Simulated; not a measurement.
# Ni2O2, r2SCAN: a self-consistent calculation at fixed positions

Program: an electronic-structure code (development build), plane waves with its own PAW datasets. The cell is a known structure type with other elements put in, at an estimated volume. It was generated, and needn't be a real material.

## Input

Lengths are in Å, energies in eV and positions fractional. Keys for the starting density, mixing and convergence are left out.

```yaml
crystal:
  lattice:
    - [4.22101855, 2.11050928, 2.11050928]
    - [2.11050928, 4.22101855, 2.11050928]
    - [2.11050928, 2.11050928, 4.22101855]
  atoms:
    - { symbol: Ni, position: [0.0, 0.0, 0.0], spin: 2.0 }
    - { symbol: Ni, position: [0.5, 0.5, 0.5], spin: -2.0 }
    - { symbol: O, position: [0.25, 0.25, 0.25] }
    - { symbol: O, position: [0.75, 0.75, 0.75] }
kpoints:
  mp_grid: { grid: [7, 7, 7], shift: [0.0, 0.0, 0.0] }
magnetization:
  spin_polarized: true
scf:
  occupations: { method: fermi_dirac, width: 0.0204 }
hamiltonian:
  pseudopotentials: { kind: paw }
  xc: r2scan
basis:
  ecutwfc: 500
```

## Result

- Free energy: -12827.1748 eV per cell, -3206.7937 eV per atom (its zero depends on the PAW datasets)
- Energy extrapolated to zero smearing: -12827.1748 eV per cell
- Valence electrons: 48
- k-points at the start of the run: 44
- Spin: collinear
- Total spin moment of the cell: about 0.0 μB

Electrons near each atom are the smooth valence density's integral over a sphere (radii in Å: Ni 1.38, O 0.95). The spheres may overlap, only waves up to 11 Å⁻¹ are summed, and the values aren't ionic charges. The spin moments are the program's own, from other spheres that don't overlap.

| Atom | Electrons | Spin moment, μB |
|---|---|---|
| Ni 1 | 17.49 | 1.59 |
| Ni 2 | 17.49 | -1.59 |
| O 3 | 5.72 | 0.00 |
| O 4 | 5.72 | 0.00 |

Long-wave Fourier components of the smooth valence density, as its integral over the cell times exp(-iG·r), in electrons:

| h k l | d, Å | Re | Im |
|---|---|---|---|
| 2 2 2 | 2.437 | 16.5 | 0.00 |
| 0 1 1 | 2.437 | 16.5 | 0.00 |
| 1 0 1 | 2.437 | 16.5 | 0.00 |
| 1 1 0 | 2.437 | 16.5 | 0.00 |
| 1 1 2 | 2.111 | 28.4 | 0.00 |
| 1 2 1 | 2.111 | 28.4 | 0.00 |
| 2 1 1 | 2.111 | 28.4 | 0.00 |
| 2 3 3 | 1.492 | 19.2 | 0.00 |
| 3 2 3 | 1.492 | 19.2 | 0.00 |
| 3 3 2 | 1.492 | 19.2 | 0.00 |
| 0 1 -1 | 1.492 | 19.2 | 0.00 |
| 1 0 -1 | 1.492 | 19.2 | 0.00 |
| 1 -1 0 | 1.492 | 19.2 | 0.00 |
| 3 4 3 | 1.273 | 10.2 | 0.00 |

This state isn't known to be the ground state.
